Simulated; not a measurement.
# Bi2N4Th4, r2SCAN: a self-consistent calculation at fixed positions

Program: an electronic-structure code (development build), plane waves with its own PAW datasets. The cell is disordered. It was generated, and needn't be a real material.

## Input

Lengths are in Å, energies in eV and positions fractional. Keys for the starting density, mixing and convergence are left out.

```yaml
crystal:
  lattice:
    - [6.718696, -0.683786, 0.409479]
    - [0.151921, 5.489009, -0.135934]
    - [-0.394456, 1.179056, 6.223766]
  atoms:
    - { symbol: Bi, position: [0.668714, 0.557326, 0.094227] }
    - { symbol: Bi, position: [0.963433, 0.786937, 0.718865] }
    - { symbol: "N", position: [0.922325, 0.623287, 0.374283] }
    - { symbol: "N", position: [0.970654, 0.389348, 0.197481] }
    - { symbol: "N", position: [0.659389, 0.553133, 0.726101] }
    - { symbol: "N", position: [0.823798, 0.363647, 0.581185] }
    - { symbol: Th, position: [0.142459, 0.98201, 0.129155] }
    - { symbol: Th, position: [0.689687, 0.012184, 0.340159] }
    - { symbol: Th, position: [0.554543, 0.068992, 0.8248] }
    - { symbol: Th, position: [0.305931, 0.443928, 0.426846] }
kpoints:
  mp_grid: { grid: [3, 4, 3], shift: [0.5, 0.5, 0.0] }
magnetization:
  spin_polarized: false
scf:
  occupations: { method: fermi_dirac, width: 0.0594 }
  lower_state_search: "off"
hamiltonian:
  pseudopotentials: { kind: paw }
  xc: r2scan
basis:
  ecutwfc: 500
```

## Result

- Free energy: -79331.6140 eV per cell, -7933.1614 eV per atom (its zero depends on the PAW datasets)
- Energy extrapolated to zero smearing: -79331.5571 eV per cell
- Valence electrons: 98
- k-points at the start of the run: 18
- Spin: not polarised

Electrons near each atom are the smooth valence density's integral over a sphere (radii in Å: Bi 1.40, N 1.02, Th 1.40). The spheres may overlap, only waves up to 11 Å⁻¹ are summed, and the values aren't ionic charges.

| Atom | Electrons |
|---|---|
| Bi 1 | 13.04 |
| Bi 2 | 12.94 |
| N 3 | 4.63 |
| N 4 | 4.64 |
| N 5 | 4.65 |
| N 6 | 4.49 |
| Th 7 | 8.54 |
| Th 8 | 8.65 |
| Th 9 | 8.61 |
| Th 10 | 8.48 |

Long-wave Fourier components of the smooth valence density, as the integral over the cell of the density times exp(-iG·r), in electrons:

| h k l | d, Å | Re | Im |
|---|---|---|---|
| 1 0 0 | 6.746 | 4.87 | 21.1 |
| 0 0 1 | 6.265 | -0.92 | -5.53 |
| 0 1 0 | 5.408 | -5.95 | 8.24 |
| 1 0 -1 | 4.612 | -1.75 | 2.25 |
| 1 0 1 | 4.570 | -9.33 | 2.19 |
| 0 1 1 | 4.458 | -2.38 | 8.09 |
| 1 -1 0 | 4.378 | 5.51 | -17.2 |
| 1 1 0 | 4.078 | -4.27 | 2.67 |
| 1 -1 -1 | 3.839 | -4.97 | -7.89 |
| 0 1 -1 | 3.806 | 9.75 | -3.24 |
| 1 1 1 | 3.611 | -7.36 | -14.8 |
| 1 -1 1 | 3.381 | 14.5 | -7.84 |
| 2 0 0 | 3.373 | 0.84 | -7.40 |
| 1 1 -1 | 3.252 | 12.2 | -15.2 |

This state isn't known to be the ground state.
